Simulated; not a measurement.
# OH2, r2SCAN: a self-consistent calculation at fixed positions

Program: an electronic-structure code (development build), plane waves with its own PAW datasets. The system is an isolated atom, molecule or cluster in a periodic box.

## Input

Lengths are in Å, energies in eV and positions fractional. Keys for the starting density, mixing and convergence are left out.

```yaml
crystal:
  lattice:
    - [10.42849, 0.0, 0.0]
    - [0.0, 10.527786, 0.0]
    - [0.0, 0.0, 11.240946]
  atoms:
    - { symbol: O, position: [0.505229158, 0.533793687, 0.506098762] }
    - { symbol: H, position: [0.470645369, 0.491439147, 0.436628757] }
    - { symbol: H, position: [0.529354631, 0.466206313, 0.563371243] }
kpoints:
  mp_grid: { grid: [1, 1, 1], shift: [0.0, 0.0, 0.0] }
magnetization:
  spin_polarized: false
scf:
  occupations: { method: gaussian, width: 0.0245 }
  lower_state_search: "off"
hamiltonian:
  pseudopotentials: { kind: paw }
  xc: r2scan
basis:
  ecutwfc: 500
```

## Result

- Free energy: -600.3380 eV per cell, -200.1127 eV per atom (its zero depends on the PAW datasets)
- Energy extrapolated to zero smearing: -600.3380 eV per cell
- Valence electrons: 8
- k-points at the start of the run: 1
- Spin: not polarised

Electrons near each atom are the smooth valence density's integral over a sphere (radii in Å: O 0.95, H 0.66). The spheres may overlap, only waves up to 11 Å⁻¹ are summed, and the values aren't ionic charges.

| Atom | Electrons |
|---|---|
| O 1 | 5.95 |
| H 2 | 1.05 |
| H 3 | 0.99 |

Long-wave Fourier components of the smooth valence density, as its integral over the cell times exp(-iG·r), in electrons:

| h k l | d, Å | Re | Im |
|---|---|---|---|
| 0 0 1 | 11.241 | -7.69 | 0.25 |
| 0 1 0 | 10.528 | -7.59 | 1.18 |
| 1 0 0 | 10.428 | -7.70 | 0.21 |
| 0 1 1 | 7.684 | 7.27 | -1.39 |
| 0 1 -1 | 7.684 | 7.31 | -0.93 |
| 1 0 1 | 7.645 | 7.34 | -0.45 |
| 1 0 -1 | 7.645 | 7.47 | 0.03 |
| 1 1 0 | 7.409 | 7.28 | -1.34 |
| 1 -1 0 | 7.409 | 7.33 | 0.94 |
| 1 1 1 | 6.186 | -6.91 | 1.55 |
| 1 1 -1 | 6.186 | -7.08 | 1.08 |
| 1 -1 1 | 6.186 | -7.01 | -0.72 |
| 1 -1 -1 | 6.186 | -7.09 | -1.14 |
| 0 0 2 | 5.620 | 6.83 | -0.46 |

This state isn't known to be the ground state.
